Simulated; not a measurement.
# PtIn, revPBE with spin-orbit coupling: a self-consistent calculation at fixed positions

Program: an electronic-structure code (development build), plane waves with its own PAW datasets. The cell is a crystal's, with a point defect. It was generated, and needn't be a real material.

## Input

Lengths are in Å, energies in eV and positions fractional. Keys for the starting density, mixing and convergence are left out.

```yaml
crystal:
  lattice:
    - [-0.054546, 3.259103, 3.291072]
    - [3.369481, -0.093461, 3.329987]
    - [3.325052, 3.253589, -0.049032]
  atoms:
    - { symbol: Pt, position: [0.996397, 0.013495, 0.018238] }
    - { symbol: In, position: [0.231008, 0.241116, 0.289566] }
kpoints:
  mp_grid: { grid: [5, 5, 5], shift: [0.0, 0.0, 0.5] }
magnetization:
  noncollinear: true
  spin_orbit: true
scf:
  occupations: { method: fermi_dirac }
hamiltonian:
  pseudopotentials: { kind: paw_fr }
  xc: revpbe
basis:
  ecutwfc: 420
```

## Result

- Free energy: -18172.4919 eV per cell, -9086.2459 eV per atom (its zero depends on the PAW datasets)
- Energy extrapolated to zero smearing: -18172.4691 eV per cell
- Valence electrons: 31
- k-points at the start of the run: 63
- Spin: spinor wavefunctions, with every site's spin moment under 0.01 μB

Electrons near each atom are the smooth valence density's integral over a sphere (radii in Å: Pt 1.40, In 1.40). The spheres may overlap, only waves up to 11 Å⁻¹ are summed, and the values aren't ionic charges.

| Atom | Electrons |
|---|---|
| Pt 1 | 16.74 |
| In 2 | 11.30 |

Long-wave Fourier components of the smooth valence density, as its integral over the cell times exp(-iG·r), in electrons:

| h k l | d, Å | Re | Im |
|---|---|---|---|
| 0 1 0 | 3.922 | 13.7 | -10.2 |
| 1 0 0 | 3.860 | 14.2 | -8.67 |
| 0 0 1 | 3.853 | 10.8 | -10.2 |
| 1 1 1 | 3.777 | 13.4 | 6.57 |
| 0 1 1 | 3.373 | 3.65 | -0.81 |
| 1 1 0 | 3.334 | 3.80 | -2.19 |
| 1 0 1 | 3.301 | 3.68 | -0.03 |
| 1 -1 0 | 2.395 | 14.4 | 1.29 |
| 0 1 -1 | 2.378 | 14.1 | 2.04 |
| 1 0 -1 | 2.376 | 13.8 | 3.29 |
| 1 2 1 | 2.367 | 14.0 | -2.26 |
| 1 1 2 | 2.325 | 13.3 | -4.17 |
| 2 1 1 | 2.315 | 13.7 | -0.97 |
| 0 2 1 | 2.048 | 7.04 | 3.00 |

This state isn't known to be the ground state.
